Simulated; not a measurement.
# Br4Bi2Ag2, a composed functional: a self-consistent calculation at fixed positions

Program: an electronic-structure code (development build), plane waves with its own PAW datasets. The cell is a known structure type with other elements put in, at an estimated volume, with no exact symmetry. It was generated, and needn't be a real material.

## Input

Lengths are in Å, energies in eV and positions fractional. Keys for the starting density, mixing and convergence are left out.

```yaml
crystal:
  lattice:
    - [-3.97030824, 3.9709602, 3.64657317]
    - [3.97009965, -3.97112243, 3.64652178]
    - [3.96997974, 3.97079393, -3.64674951]
  atoms:
    - { symbol: Br, position: [0.680552, 0.181126, 0.856894] }
    - { symbol: Br, position: [0.18152, 0.314797, 0.508866] }
    - { symbol: Br, position: [0.316782, 0.819043, 0.138385] }
    - { symbol: Br, position: [0.804291, 0.680547, 0.503307] }
    - { symbol: Bi, position: [0.253109, 0.252457, 0.005662] }
    - { symbol: Bi, position: [0.762499, 0.756353, 0.98955] }
    - { symbol: Ag, position: [0.249456, 0.745663, 0.502102] }
    - { symbol: Ag, position: [0.753745, 0.252788, 0.505785] }
kpoints:
  mp_grid: { grid: [4, 4, 3], shift: [0.0, 0.0, 0.0] }
magnetization:
  spin_polarized: false
scf:
  occupations: { method: fermi_dirac }
  lower_state_search: "off"
hamiltonian:
  pseudopotentials: { kind: paw }
  xc: { exchange: b88, correlation: lda }
basis:
  ecutwfc: 420
```

## Result

- Free energy: -51742.3379 eV per cell, -6467.7922 eV per atom (its zero depends on the PAW datasets)
- Energy extrapolated to zero smearing: -51742.2548 eV per cell
- Valence electrons: 96
- k-points at the start of the run: 26
- Spin: not polarised

Electrons near each atom are the smooth valence density's integral over a sphere (radii in Å: Br 1.40, Bi 1.40, Ag 1.40). The spheres may overlap, only waves up to 11 Å⁻¹ are summed, and the values aren't ionic charges.

| Atom | Electrons |
|---|---|
| Br 1 | 6.09 |
| Br 2 | 6.08 |
| Br 3 | 6.07 |
| Br 4 | 6.07 |
| Bi 5 | 12.62 |
| Bi 6 | 12.62 |
| Ag 7 | 17.92 |
| Ag 8 | 17.95 |

Long-wave Fourier components of the smooth valence density, as its integral over the cell times exp(-iG·r), in electrons:

| h k l | d, Å | Re | Im |
|---|---|---|---|
| 1 -1 0 | 5.615 | -12.6 | 0.12 |
| 0 0 1 | 5.615 | -13.2 | 1.71 |
| 0 1 -1 | 5.372 | 1.39 | 0.24 |
| 1 0 0 | 5.372 | 0.73 | 0.10 |
| 1 0 -1 | 5.371 | 2.37 | -0.50 |
| 0 1 0 | 5.371 | -0.32 | -0.09 |
| 1 -1 1 | 3.971 | 38.4 | -1.39 |
| 1 -1 -1 | 3.970 | 38.6 | -0.79 |
| 1 1 -1 | 3.647 | -31.5 | 1.85 |
| 1 -2 1 | 3.193 | 9.02 | -0.01 |
| 2 -1 0 | 3.193 | 9.25 | 0.44 |
| 0 1 -2 | 3.193 | -6.70 | -0.15 |
| 1 0 1 | 3.193 | -9.49 | -0.13 |
| 2 -1 -1 | 3.193 | -7.37 | -0.81 |

This state isn't known to be the ground state.
